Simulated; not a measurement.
# Ru6Tm2B4, BLYP: a self-consistent calculation at fixed positions

Program: an electronic-structure code (development build), plane waves with its own PAW datasets. The cell is strained, with displaced atoms. It was generated, and needn't be a real material.

## Input

Lengths are in Å, energies in eV and positions fractional. Keys for the starting density, mixing and convergence are left out.

```yaml
crystal:
  lattice:
    - [2.610816, 4.623612, 0.106375]
    - [-2.757318, 4.708195, 0.029742]
    - [0.084533, 0.08669, 5.876194]
  atoms:
    - { symbol: Ru, position: [0.466921, 0.5303, 0.244866] }
    - { symbol: Ru, position: [0.516588, 0.47527, 0.767789] }
    - { symbol: Ru, position: [0.463806, 0.005748, 0.256453] }
    - { symbol: Ru, position: [0.512644, 0.964588, 0.690585] }
    - { symbol: Ru, position: [0.980437, 0.495673, 0.265304] }
    - { symbol: Ru, position: [0.011768, 0.497775, 0.773262] }
    - { symbol: Tm, position: [0.995152, 0.996214, 0.012954] }
    - { symbol: Tm, position: [0.959479, 0.013853, 0.503319] }
    - { symbol: B, position: [0.324516, 0.321972, 0.005352] }
    - { symbol: B, position: [0.322512, 0.336043, 0.512646] }
    - { symbol: B, position: [0.667968, 0.685622, 0.011047] }
    - { symbol: B, position: [0.678865, 0.682663, 0.494529] }
kpoints:
  mp_grid: { grid: [4, 4, 3], shift: [0.0, 0.0, 0.0] }
magnetization:
  spin_polarized: false
scf:
  occupations: { method: fermi_dirac }
  lower_state_search: "off"
hamiltonian:
  pseudopotentials: { kind: paw }
  xc: blyp
basis:
  ecutwfc: 420
```

## Result

- Free energy: -61849.2733 eV per cell, -5154.1061 eV per atom (its zero depends on the PAW datasets)
- Energy extrapolated to zero smearing: -61848.8503 eV per cell
- Valence electrons: 154
- k-points at the start of the run: 26
- Spin: not polarised

Electrons near each atom are the smooth valence density's integral over a sphere (radii in Å: Ru 1.40, Tm 1.40, B 1.15). The spheres may overlap, only waves up to 11 Å⁻¹ are summed, and the values aren't ionic charges.

| Atom | Electrons |
|---|---|
| Ru 1 | 15.64 |
| Ru 2 | 15.59 |
| Ru 3 | 15.89 |
| Ru 4 | 16.01 |
| Ru 5 | 15.90 |
| Ru 6 | 15.82 |
| Tm 7 | 21.09 |
| Tm 8 | 21.16 |
| B 9 | 3.35 |
| B 10 | 3.41 |
| B 11 | 3.36 |
| B 12 | 4.08 |

Long-wave Fourier components of the smooth valence density, as its integral over the cell times exp(-iG·r), in electrons:

| h k l | d, Å | Re | Im |
|---|---|---|---|
| 0 0 1 | 5.872 | -3.02 | -2.49 |
| 0 1 0 | 4.716 | 8.84 | 1.26 |
| 1 1 0 | 4.663 | 7.66 | -0.13 |
| 1 0 0 | 4.587 | 8.70 | 2.83 |
| 1 1 1 | 3.706 | 2.16 | -1.53 |
| 0 1 -1 | 3.696 | -7.88 | 2.85 |
| 1 0 1 | 3.687 | -0.59 | -5.04 |
| 0 1 1 | 3.658 | -5.20 | -1.19 |
| 1 1 -1 | 3.599 | 9.27 | -0.64 |
| 1 0 -1 | 3.547 | 8.23 | -3.67 |
| 0 0 2 | 2.936 | -17.1 | -3.29 |
| 1 2 0 | 2.728 | 17.4 | -1.76 |
| 1 -1 0 | 2.682 | 15.5 | 6.70 |
| 2 1 0 | 2.653 | 14.9 | 8.42 |

This state isn't known to be the ground state.
